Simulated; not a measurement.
# Sb2O8K6, PBE: a self-consistent calculation at fixed positions

Program: an electronic-structure code (development build), plane waves with its own PAW datasets. The cell is a slab in vacuum. It was generated, and needn't be a real material.

## Input

Lengths are in Å, energies in eV and positions fractional. Keys for the starting density, mixing and convergence are left out.

```yaml
crystal:
  lattice:
    - [5.422672, 0.0, 0.0]
    - [-1.943949, 5.508835, 0.0]
    - [0.0, 0.0, 18.400983]
  atoms:
    - { symbol: Sb, position: [0.234161, 0.468677, 0.218825] }
    - { symbol: Sb, position: [0.769306, 0.479632, 0.320155] }
    - { symbol: O, position: [0.53713, 0.284676, 0.038083] }
    - { symbol: O, position: [0.938018, 0.699414, 0.043581] }
    - { symbol: O, position: [0.489007, 0.723697, 0.149653] }
    - { symbol: O, position: [0.065521, 0.254953, 0.161578] }
    - { symbol: O, position: [0.944941, 0.271723, 0.306413] }
    - { symbol: O, position: [0.495392, 0.667232, 0.323342] }
    - { symbol: O, position: [0.003142, 0.694449, 0.236966] }
    - { symbol: O, position: [0.49947, 0.291788, 0.236828] }
    - { symbol: K, position: [0.258041, 0.480048, 0.046908] }
    - { symbol: K, position: [0.729245, 0.495387, 0.142976] }
    - { symbol: K, position: [0.238829, 0.954551, 0.321003] }
    - { symbol: K, position: [0.730193, 0.964612, 0.224245] }
    - { symbol: K, position: [0.259064, 0.001564, 0.14034] }
    - { symbol: K, position: [0.756078, 0.003431, 0.053893] }
kpoints:
  mp_grid: { grid: [4, 3, 1], shift: [0.5, 0.0, 0.0] }
magnetization:
  spin_polarized: false
scf:
  occupations: { method: fermi_dirac }
  lower_state_search: "off"
hamiltonian:
  pseudopotentials: { kind: paw }
  xc: pbe
basis:
  ecutwfc: 420
```

## Result

- Free energy: -26724.3991 eV per cell, -1670.2749 eV per atom (its zero depends on the PAW datasets)
- Energy extrapolated to zero smearing: -26724.2382 eV per cell
- Valence electrons: 132
- k-points at the start of the run: 6
- Spin: not polarised

Electrons near each atom are the smooth valence density's integral over a sphere (radii in Å: Sb 1.40, O 0.95, K 1.40). The spheres may overlap, only waves up to 11 Å⁻¹ are summed, and the values aren't ionic charges.

| Atom | Electrons |
|---|---|
| Sb 1 | 14.19 |
| Sb 2 | 13.68 |
| O 3 | 5.46 |
| O 4 | 5.43 |
| O 5 | 5.77 |
| O 6 | 6.03 |
| O 7 | 5.81 |
| O 8 | 5.56 |
| O 9 | 5.74 |
| O 10 | 5.75 |
| K 11 | 8.10 |
| K 12 | 8.45 |
| K 13 | 8.03 |
| K 14 | 8.32 |
| K 15 | 8.22 |
| K 16 | 8.03 |

Long-wave Fourier components of the smooth valence density, as its integral over the cell times exp(-iG·r), in electrons:

| h k l | d, Å | Re | Im |
|---|---|---|---|
| 0 0 1 | 18.401 | 36.6 | -99.3 |
| 0 0 2 | 9.200 | -38.5 | -26.9 |
| 0 0 3 | 6.134 | 9.33 | 7.44 |
| 0 1 0 | 5.509 | -21.3 | -2.58 |
| 0 1 1 | 5.277 | -3.14 | 15.6 |
| 0 1 -1 | 5.277 | 0.63 | -19.1 |
| 1 0 0 | 5.114 | -0.35 | 2.52 |
| 1 0 1 | 4.927 | -1.63 | -2.82 |
| 1 0 -1 | 4.927 | -2.19 | -1.29 |
| 0 1 2 | 4.726 | 8.86 | -0.42 |
| 0 1 -2 | 4.726 | 11.6 | 3.26 |
| 0 0 4 | 4.600 | 8.80 | -21.9 |
| 1 -1 0 | 4.585 | 1.56 | -0.96 |
| 1 0 2 | 4.470 | -9.70 | 5.38 |

This state isn't known to be the ground state.
